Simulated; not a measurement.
# Tb3Ge3Rh3, PBE: a self-consistent calculation at fixed positions

Program: an electronic-structure code (development build), plane waves with its own PAW datasets. The cell is a known structure type with other elements put in, then strained and with its atoms displaced. It was generated, and needn't be a real material.

## Input

Lengths are in Å, energies in eV and positions fractional. Keys for the starting density, mixing and convergence are left out.

```yaml
crystal:
  lattice:
    - [3.572189, 6.09728, 0.002004]
    - [-3.416844, 6.007592, 0.041803]
    - [-0.020772, 0.013201, 3.704574]
  atoms:
    - { symbol: Tb, position: [0.580626, 0.425957, 0.489882] }
    - { symbol: Tb, position: [0.415192, 0.990576, 0.500039] }
    - { symbol: Tb, position: [0.974185, 0.594999, 0.515656] }
    - { symbol: Ge, position: [0.258734, 0.735308, 0.995147] }
    - { symbol: Ge, position: [0.747384, 0.987724, 0.982266] }
    - { symbol: Ge, position: [0.994501, 0.241949, 0.991812] }
    - { symbol: Rh, position: [0.027262, 0.987344, 0.527193] }
    - { symbol: Rh, position: [0.309131, 0.34018, 0.960536] }
    - { symbol: Rh, position: [0.668039, 0.670629, 0.988724] }
kpoints:
  mp_grid: { grid: [3, 3, 5], shift: [0.0, 0.0, 0.5] }
magnetization:
  spin_polarized: false
scf:
  occupations: { method: gaussian, width: 0.1151 }
  lower_state_search: "off"
hamiltonian:
  pseudopotentials: { kind: paw }
  xc: pbe
basis:
  ecutwfc: 420
```

## Result

- Free energy: -61915.2331 eV per cell, -6879.4703 eV per atom (its zero depends on the PAW datasets)
- Energy extrapolated to zero smearing: -61914.9001 eV per cell
- Valence electrons: 150
- k-points at the start of the run: 23
- Spin: not polarised

Electrons near each atom are the smooth valence density's integral over a sphere (radii in Å: Tb 1.40, Ge 1.40, Rh 1.40). The spheres may overlap, only waves up to 11 Å⁻¹ are summed, and the values aren't ionic charges.

| Atom | Electrons |
|---|---|
| Tb 1 | 17.09 |
| Tb 2 | 17.18 |
| Tb 3 | 17.19 |
| Ge 4 | 13.25 |
| Ge 5 | 13.09 |
| Ge 6 | 13.21 |
| Rh 7 | 16.62 |
| Rh 8 | 16.44 |
| Rh 9 | 16.61 |

Long-wave Fourier components of the smooth valence density, as the integral over the cell of the density times exp(-iG·r), in electrons:

| h k l | d, Å | Re | Im |
|---|---|---|---|
| 1 0 0 | 6.119 | 1.26 | -0.78 |
| 1 1 0 | 6.051 | -1.60 | -4.49 |
| 0 1 0 | 5.985 | -0.19 | 5.48 |
| 0 0 1 | 3.704 | 4.24 | 8.67 |
| 2 1 0 | 3.533 | 7.96 | -0.59 |
| 1 -1 0 | 3.494 | 12.3 | -3.53 |
| 1 2 0 | 3.455 | 6.93 | -5.06 |
| 1 0 -1 | 3.178 | -3.64 | -2.70 |
| 1 1 1 | 3.170 | -7.14 | 1.04 |
| 0 1 1 | 3.169 | -3.57 | -0.70 |
| 1 0 1 | 3.160 | -0.48 | 2.99 |
| 1 1 -1 | 3.149 | -2.08 | 4.54 |
| 0 1 -1 | 3.131 | -4.66 | -2.42 |
| 2 0 0 | 3.060 | 10.0 | -0.13 |

This state isn't known to be the ground state. Spin polarisation was switched off, and a magnetic state may lie much lower.
